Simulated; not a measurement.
# Sb4Zr4Pd4, LDA: a self-consistent calculation at fixed positions

Program: an electronic-structure code (development build), plane waves with its own PAW datasets. The cell is strained, with displaced atoms. It was generated, and needn't be a real material.

## Input

Lengths are in Å, energies in eV and positions fractional. Keys for the starting density, mixing and convergence are left out.

```yaml
crystal:
  lattice:
    - [6.82711, 0.047423, 0.078443]
    - [0.02985, 4.265628, -0.08959]
    - [0.090599, -0.164391, 7.79863]
  atoms:
    - { symbol: Sb, position: [0.268494, 0.283719, 0.118177] }
    - { symbol: Sb, position: [0.266504, 0.728326, 0.610533] }
    - { symbol: Sb, position: [0.73089, 0.215428, 0.369946] }
    - { symbol: Sb, position: [0.73382, 0.767321, 0.909739] }
    - { symbol: Zr, position: [0.536999, 0.277357, 0.698991] }
    - { symbol: Zr, position: [0.000267, 0.685009, 0.216717] }
    - { symbol: Zr, position: [0.042569, 0.230497, 0.794498] }
    - { symbol: Zr, position: [0.462554, 0.71822, 0.304346] }
    - { symbol: Pd, position: [0.669525, 0.25854, 0.083146] }
    - { symbol: Pd, position: [0.853276, 0.740758, 0.559883] }
    - { symbol: Pd, position: [0.161248, 0.300417, 0.407378] }
    - { symbol: Pd, position: [0.34727, 0.744773, 0.944483] }
kpoints:
  mp_grid: { grid: [3, 4, 3], shift: [0.0, 0.5, 0.0] }
magnetization:
  spin_polarized: false
scf:
  occupations: { method: fermi_dirac, width: 0.0341 }
  lower_state_search: "off"
hamiltonian:
  pseudopotentials: { kind: paw }
  xc: lda
basis:
  ecutwfc: 420
```

## Result

- Free energy: -69037.9860 eV per cell, -5753.1655 eV per atom (its zero depends on the PAW datasets)
- Energy extrapolated to zero smearing: -69037.9795 eV per cell
- Valence electrons: 180
- k-points at the start of the run: 18
- Spin: not polarised

Electrons near each atom are the smooth valence density's integral over a sphere (radii in Å: Sb 1.40, Zr 1.40, Pd 1.40). The spheres may overlap, only waves up to 11 Å⁻¹ are summed, and the values aren't ionic charges.

| Atom | Electrons |
|---|---|
| Sb 1 | 13.77 |
| Sb 2 | 13.55 |
| Sb 3 | 13.62 |
| Sb 4 | 13.44 |
| Zr 5 | 10.05 |
| Zr 6 | 10.23 |
| Zr 7 | 9.95 |
| Zr 8 | 10.26 |
| Pd 9 | 17.79 |
| Pd 10 | 17.40 |
| Pd 11 | 17.76 |
| Pd 12 | 17.61 |

Long-wave Fourier components of the smooth valence density, as its integral over the cell times exp(-iG·r), in electrons:

| h k l | d, Å | Re | Im |
|---|---|---|---|
| 0 0 1 | 7.792 | 0.65 | -8.93 |
| 1 0 0 | 6.825 | -4.43 | -2.70 |
| 1 0 1 | 5.195 | -20.7 | 0.68 |
| 1 0 -1 | 5.075 | -19.6 | 1.35 |
| 0 1 0 | 4.263 | -12.2 | 0.48 |
| 0 0 2 | 3.896 | 14.1 | 0.55 |
| 0 1 -1 | 3.808 | 25.1 | -7.23 |
| 0 1 1 | 3.675 | -19.8 | 4.39 |
| 1 1 0 | 3.639 | 1.15 | 9.51 |
| 1 -1 0 | 3.592 | -4.01 | 9.11 |
| 1 0 2 | 3.418 | -4.04 | 5.31 |
| 2 0 0 | 3.413 | -33.9 | -1.43 |
| 1 0 -2 | 3.350 | -0.72 | 1.08 |
| 1 1 -1 | 3.328 | 2.62 | -9.11 |

This state isn't known to be the ground state.
